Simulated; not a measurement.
# AuHf2, r2SCAN: a self-consistent calculation at fixed positions

Program: an electronic-structure code (development build), plane waves with its own PAW datasets. The cell is a known structure type with other elements put in, at an estimated volume. It was generated, and needn't be a real material.

## Input

Lengths are in Å, energies in eV and positions fractional. Keys for the starting density, mixing and convergence are left out.

```yaml
crystal:
  lattice:
    - [0.0, 3.510866, 0.0]
    - [3.510866, 0.0, 0.0]
    - [1.755433, 1.755433, -6.095938]
  atoms:
    - { symbol: Au, position: [0.0, 0.0, 0.0] }
    - { symbol: Hf, position: [0.34, 0.34, 0.32] }
    - { symbol: Hf, position: [0.66, 0.66, 0.68] }
kpoints:
  mp_grid: { grid: [5, 5, 3], shift: [0.0, 0.0, 0.0] }
magnetization:
  spin_polarized: false
scf:
  occupations: { method: fermi_dirac }
  lower_state_search: "off"
hamiltonian:
  pseudopotentials: { kind: paw }
  xc: r2scan
basis:
  ecutwfc: 500
```

## Result

- Free energy: -44629.9817 eV per cell, -14876.6606 eV per atom (its zero depends on the PAW datasets)
- Energy extrapolated to zero smearing: -44629.9501 eV per cell
- Valence electrons: 71
- k-points at the start of the run: 24
- Spin: not polarised

Electrons near each atom are the smooth valence density's integral over a sphere (radii in Å: Au 1.40, Hf 1.40). The spheres may overlap, only waves up to 11 Å⁻¹ are summed, and the values aren't ionic charges.

| Atom | Electrons |
|---|---|
| Au 1 | 17.81 |
| Hf 2 | 23.63 |
| Hf 3 | 23.63 |

Long-wave Fourier components of the smooth valence density, as its integral over the cell times exp(-iG·r), in electrons:

| h k l | d, Å | Re | Im |
|---|---|---|---|
| 0 0 1 | 6.096 | -3.01 | 0.00 |
| 0 1 0 | 3.374 | -6.93 | 0.00 |
| 0 1 1 | 3.374 | -6.93 | 0.00 |
| 1 0 0 | 3.374 | -6.93 | 0.00 |
| 1 0 1 | 3.374 | -6.93 | 0.00 |
| 0 0 2 | 3.048 | -10.2 | 0.00 |
| 0 1 2 | 2.657 | 41.8 | 0.00 |
| 0 1 -1 | 2.657 | 41.8 | 0.00 |
| 1 0 2 | 2.657 | 41.8 | 0.00 |
| 1 0 -1 | 2.657 | 41.8 | 0.00 |
| 1 1 1 | 2.483 | 39.6 | 0.00 |
| 1 -1 0 | 2.483 | 39.6 | 0.00 |
| 1 1 0 | 2.299 | -3.22 | 0.00 |
| 1 1 2 | 2.299 | -3.22 | 0.00 |

This state isn't known to be the ground state.
